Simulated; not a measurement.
# Ba2Zn2P2F2, a composed functional: a self-consistent calculation at fixed positions

Program: an electronic-structure code (development build), plane waves with its own PAW datasets. The cell is disordered. It was generated, and needn't be a real material.

## Input

Lengths are in Å, energies in eV and positions fractional. Keys for the starting density, mixing and convergence are left out.

```yaml
crystal:
  lattice:
    - [4.810789, 1.546002, -1.788085]
    - [-0.70331, 6.435418, 0.338075]
    - [3.732807, 1.009283, 3.719857]
  atoms:
    - { symbol: Ba, position: [0.355371, 0.75451, 0.237312] }
    - { symbol: Ba, position: [0.995943, 0.148932, 0.759874] }
    - { symbol: Zn, position: [0.306837, 0.306294, 0.132146] }
    - { symbol: Zn, position: [0.668872, 0.036807, 0.399273] }
    - { symbol: P, position: [0.584703, 0.51924, 0.710671] }
    - { symbol: P, position: [0.806184, 0.40706, 0.254446] }
    - { symbol: F, position: [0.820604, 0.807515, 0.646506] }
    - { symbol: F, position: [0.478381, 0.077523, 0.834073] }
kpoints:
  mp_grid: { grid: [4, 3, 4], shift: [0.0, 0.5, 0.0] }
magnetization:
  spin_polarized: false
scf:
  occupations: { method: cold, width: 0.1686 }
  lower_state_search: "off"
hamiltonian:
  pseudopotentials: { kind: paw }
  xc:
    exchange: { pbe: { weight: 1.0, kappa: 0.628, mu: 0.1573 } }
    correlation: lyp
basis:
  ecutwfc: 420
```

## Result

- Free energy: -21435.5339 eV per cell, -2679.4417 eV per atom (its zero depends on the PAW datasets)
- Energy extrapolated to zero smearing: -21435.5318 eV per cell
- Valence electrons: 68
- k-points at the start of the run: 26
- Spin: not polarised

Electrons near each atom are the smooth valence density's integral over a sphere (radii in Å: Ba 1.40, Zn 1.40, P 1.39, F 0.96). The spheres may overlap, only waves up to 11 Å⁻¹ are summed, and the values aren't ionic charges.

| Atom | Electrons |
|---|---|
| Ba 1 | 7.42 |
| Ba 2 | 7.45 |
| Zn 3 | 11.38 |
| Zn 4 | 11.33 |
| P 5 | 4.43 |
| P 6 | 4.51 |
| F 7 | 6.68 |
| F 8 | 6.72 |

Long-wave Fourier components of the smooth valence density, as its integral over the cell times exp(-iG·r), in electrons:

| h k l | d, Å | Re | Im |
|---|---|---|---|
| 0 1 0 | 6.366 | 12.3 | -9.89 |
| 0 0 1 | 4.783 | -2.04 | -3.14 |
| 1 0 0 | 4.760 | -11.6 | 4.53 |
| 1 0 1 | 4.481 | -11.3 | -10.1 |
| 1 1 0 | 4.051 | -9.77 | 10.1 |
| 1 1 1 | 4.038 | 1.42 | -5.35 |
| 0 1 1 | 3.980 | -10.2 | -3.38 |
| 0 1 -1 | 3.685 | -4.21 | -14.3 |
| 1 -1 0 | 3.611 | 3.19 | 6.93 |
| 1 -1 1 | 3.378 | 10.3 | 1.03 |
| 0 2 0 | 3.183 | -2.05 | -1.26 |
| 1 2 1 | 2.861 | 18.2 | -16.0 |
| 1 0 -1 | 2.818 | 3.94 | -19.3 |
| 1 2 0 | 2.805 | -2.89 | 15.3 |

This state isn't known to be the ground state.
